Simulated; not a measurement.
# CsF2Cu3, a composed functional: a self-consistent calculation at fixed positions

Program: an electronic-structure code (development build), plane waves with its own PAW datasets. The cell is a known structure type with other elements put in, then strained and with its atoms displaced. It was generated, and needn't be a real material.

## Input

Lengths are in Å, energies in eV and positions fractional. Keys for the starting density, mixing and convergence are left out.

```yaml
crystal:
  lattice:
    - [2.71201, 4.702885, 0.009061]
    - [-2.739347, 4.718667, 0.005234]
    - [0.003967, 0.008555, 5.719358]
  atoms:
    - { symbol: Cs, position: [0.995301, 0.994754, 0.498396] }
    - { symbol: F, position: [0.322039, 0.331963, 0.185909] }
    - { symbol: F, position: [0.673577, 0.656142, 0.803402] }
    - { symbol: Cu, position: [0.499799, 0.9938, 0.006307], spin: 1.0 }
    - { symbol: Cu, position: [0.497899, 0.500372, 0.990708], spin: -1.0 }
    - { symbol: Cu, position: [0.994192, 0.508891, 0.005297], spin: 1.0 }
kpoints:
  mp_grid: { grid: [2, 2, 2], shift: [0, 0, 0] }
magnetization:
  spin_polarized: true
scf:
  occupations: { method: fermi_dirac }
hamiltonian:
  pseudopotentials: { kind: paw }
  xc:
    exchange: pbe
    correlation: pbe
    exx: { coeff: 0.348, omega: 0.235 }
basis:
  ecutwfc: 420
```

## Result

The hybrid ran on the mesh above. Its free energy and density were then corrected to a 4×4×3 mesh, by adding the change that a PBE run showed between the two meshes.

- Free energy: -27162.6892 eV per cell, -4527.1149 eV per atom (its zero depends on the PAW datasets)
- Valence electrons: 80
- k-points at the start of the run: 8
- Spin: collinear
- Total spin moment of the cell: about -1.7 μB

Electrons near each atom are the smooth valence density's integral over a sphere (radii in Å: Cs 1.40, F 0.96, Cu 1.40). The spheres may overlap, only waves up to 11 Å⁻¹ are summed, and the values aren't ionic charges. The spin moments are the program's own, from other spheres that don't overlap.

| Atom | Electrons | Spin moment, μB |
|---|---|---|
| Cs 1 | 6.69 | -0.05 |
| F 2 | 6.80 | -0.14 |
| F 3 | 6.80 | -0.15 |
| Cu 4 | 18.64 | -0.19 |
| Cu 5 | 18.67 | -0.20 |
| Cu 6 | 18.81 | -0.21 |

Long-wave Fourier components of the smooth valence density, as its integral over the cell times exp(-iG·r), in electrons:

| h k l | d, Å | Re | Im |
|---|---|---|---|
| 0 0 1 | 5.719 | 50.9 | -0.17 |
| 0 1 0 | 4.730 | -18.0 | 1.61 |
| 1 1 0 | 4.711 | -18.0 | -0.17 |
| 1 0 0 | 4.707 | -17.1 | 0.48 |
| 0 1 1 | 3.646 | -31.3 | -0.47 |
| 0 1 -1 | 3.645 | -12.7 | 2.50 |
| 1 1 1 | 3.642 | -12.7 | 2.23 |
| 1 0 1 | 3.639 | -31.5 | -1.18 |
| 1 1 -1 | 3.631 | -31.3 | -2.63 |
| 1 0 -1 | 3.629 | -11.9 | 0.93 |
| 0 0 2 | 2.860 | 37.6 | -0.91 |
| 1 2 0 | 2.728 | -1.26 | -1.13 |
| 1 -1 0 | 2.726 | -1.19 | -0.79 |
| 2 1 0 | 2.714 | -1.31 | 0.89 |

This state isn't known to be the ground state.
